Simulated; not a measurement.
# Mn2F4, PBE with spin-orbit coupling: a self-consistent calculation at fixed positions

Program: an electronic-structure code (development build), plane waves with its own PAW datasets. The cell is a known structure type with other elements put in, at an estimated volume. It was generated, and needn't be a real material.

## Input

Lengths are in Å, energies in eV and positions fractional. Keys for the starting density, mixing and convergence are left out.

```yaml
crystal:
  lattice:
    - [4.819561, 0.0, 0.0]
    - [0.0, 4.805302, 0.0]
    - [-0.404122, 0.0, 3.54691]
  atoms:
    - { symbol: Mn, position: [0.0, 0.0, 0.0], spin: 4.5, spin_axis: [-0.1132, 0.0, 0.99357] }
    - { symbol: Mn, position: [0.5, 0.5, 0.5], spin: -4.5, spin_axis: [-0.1132, 0.0, 0.99357] }
    - { symbol: F, position: [0.297, 0.297, 0.044] }
    - { symbol: F, position: [0.203, 0.797, 0.456] }
    - { symbol: F, position: [0.703, 0.703, 0.956] }
    - { symbol: F, position: [0.797, 0.203, 0.544] }
kpoints:
  mp_grid: { grid: [4, 4, 5], shift: [0.0, 0.0, 0.5] }
magnetization:
  noncollinear: true
  spin_orbit: true
scf:
  occupations: { method: fermi_dirac }
hamiltonian:
  pseudopotentials: { kind: paw_fr }
  xc: pbe
basis:
  ecutwfc: 420
```

## Result

- Free energy: -11034.0596 eV per cell, -1839.0099 eV per atom (its zero depends on the PAW datasets)
- Energy extrapolated to zero smearing: -11034.0596 eV per cell
- Valence electrons: 58
- k-points at the start of the run: 33
- Spin: spinor wavefunctions
- Total spin moment of the cell: about (0.0, 0.0, 0.0) μB

Electrons near each atom are the smooth valence density's integral over a sphere (radii in Å: Mn 1.40, F 0.96). The spheres may overlap, only waves up to 11 Å⁻¹ are summed, and the values aren't ionic charges. The spin moments are the program's own, under a smooth weight round each atom that overlaps its neighbours', so an atom can show some of a neighbour's spin and they needn't add up to the total.

| Atom | Electrons | Spin moment (x, y, z), μB |
|---|---|---|
| Mn 1 | 14.17 | 2.60, 0.00, 3.33 |
| Mn 2 | 14.17 | -2.60, 0.00, -3.33 |
| F 3 | 6.73 | -0.02, 0.00, -0.02 |
| F 4 | 6.73 | 0.02, 0.00, 0.02 |
| F 5 | 6.73 | -0.02, 0.00, -0.02 |
| F 6 | 6.73 | 0.02, 0.00, 0.02 |

Long-wave Fourier components of the smooth valence density, as its integral over the cell times exp(-iG·r), in electrons:

| h k l | d, Å | Re | Im |
|---|---|---|---|
| 1 1 0 | 3.392 | 23.9 | 0.00 |
| 1 -1 0 | 3.392 | 23.9 | 0.00 |
| 1 0 -1 | 3.018 | 20.3 | 0.00 |
| 0 1 1 | 2.854 | 14.1 | 0.00 |
| 0 1 -1 | 2.854 | 14.1 | 0.00 |
| 1 0 1 | 2.707 | 8.17 | 0.00 |
| 1 1 -1 | 2.556 | -19.1 | 0.00 |
| 1 -1 -1 | 2.556 | 19.1 | 0.00 |
| 0 2 0 | 2.403 | 2.18 | 0.00 |
| 2 0 0 | 2.394 | 2.17 | 0.00 |
| 1 1 1 | 2.359 | -15.1 | 0.00 |
| 1 -1 1 | 2.359 | 15.1 | 0.00 |
| 1 2 0 | 2.147 | 9.14 | 0.00 |
| 1 -2 0 | 2.147 | -9.14 | 0.00 |

This state isn't known to be the ground state.
